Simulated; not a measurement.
# Ti2In4, a composed functional: a self-consistent calculation at fixed positions

Program: an electronic-structure code (development build), plane waves with its own PAW datasets. The cell is a known structure type with other elements put in, at an estimated volume. It was generated, and needn't be a real material.

## Input

Lengths are in Å, energies in eV and positions fractional. Keys for the starting density, mixing and convergence are left out.

```yaml
crystal:
  lattice:
    - [3.371402, 0.0, 0.0]
    - [0.0, 5.838721, 0.0]
    - [0.0, 0.0, 5.38716]
  atoms:
    - { symbol: Ti, position: [0.0, 0.0, 0.0] }
    - { symbol: Ti, position: [0.5, 0.5, 0.5] }
    - { symbol: In, position: [0.0, 0.351, 0.242] }
    - { symbol: In, position: [0.5, 0.149, 0.742] }
    - { symbol: In, position: [0.0, 0.649, 0.758] }
    - { symbol: In, position: [0.5, 0.851, 0.258] }
kpoints:
  mp_grid: { grid: [5, 3, 4], shift: [0.5, 0.5, 0.5] }
magnetization:
  spin_polarized: false
scf:
  occupations: { method: fermi_dirac }
  lower_state_search: "off"
hamiltonian:
  pseudopotentials: { kind: paw }
  xc: { exchange: slater, correlation: lyp }
basis:
  ecutwfc: 420
```

## Result

- Free energy: -26438.9998 eV per cell, -4406.5000 eV per atom (its zero depends on the PAW datasets)
- Energy extrapolated to zero smearing: -26438.9166 eV per cell
- Valence electrons: 76
- k-points at the start of the run: 12
- Spin: not polarised

Electrons near each atom are the smooth valence density's integral over a sphere (radii in Å: Ti 1.40, In 1.40). The spheres may overlap, only waves up to 11 Å⁻¹ are summed, and the values aren't ionic charges.

| Atom | Electrons |
|---|---|
| Ti 1 | 11.98 |
| Ti 2 | 11.98 |
| In 3 | 12.00 |
| In 4 | 12.00 |
| In 5 | 12.00 |
| In 6 | 12.00 |

Long-wave Fourier components of the smooth valence density, as its integral over the cell times exp(-iG·r), in electrons:

| h k l | d, Å | Re | Im |
|---|---|---|---|
| 0 1 1 | 3.959 | 16.8 | 0.00 |
| 0 1 -1 | 3.959 | 16.8 | 0.00 |
| 1 1 0 | 2.920 | -2.98 | 0.00 |
| 1 -1 0 | 2.920 | -2.98 | 0.00 |
| 0 2 0 | 2.919 | 5.80 | 0.00 |
| 1 0 1 | 2.858 | 15.5 | 0.00 |
| 1 0 -1 | 2.858 | 15.5 | 0.00 |
| 0 0 2 | 2.694 | -13.5 | 0.00 |
| 1 1 1 | 2.567 | -20.7 | 0.00 |
| 1 1 -1 | 2.567 | 20.7 | 0.00 |
| 1 -1 1 | 2.567 | 20.7 | 0.00 |
| 1 -1 -1 | 2.567 | -20.7 | 0.00 |
| 0 2 1 | 2.567 | 24.6 | 0.00 |
| 0 2 -1 | 2.567 | -24.6 | 0.00 |

This state isn't known to be the ground state.
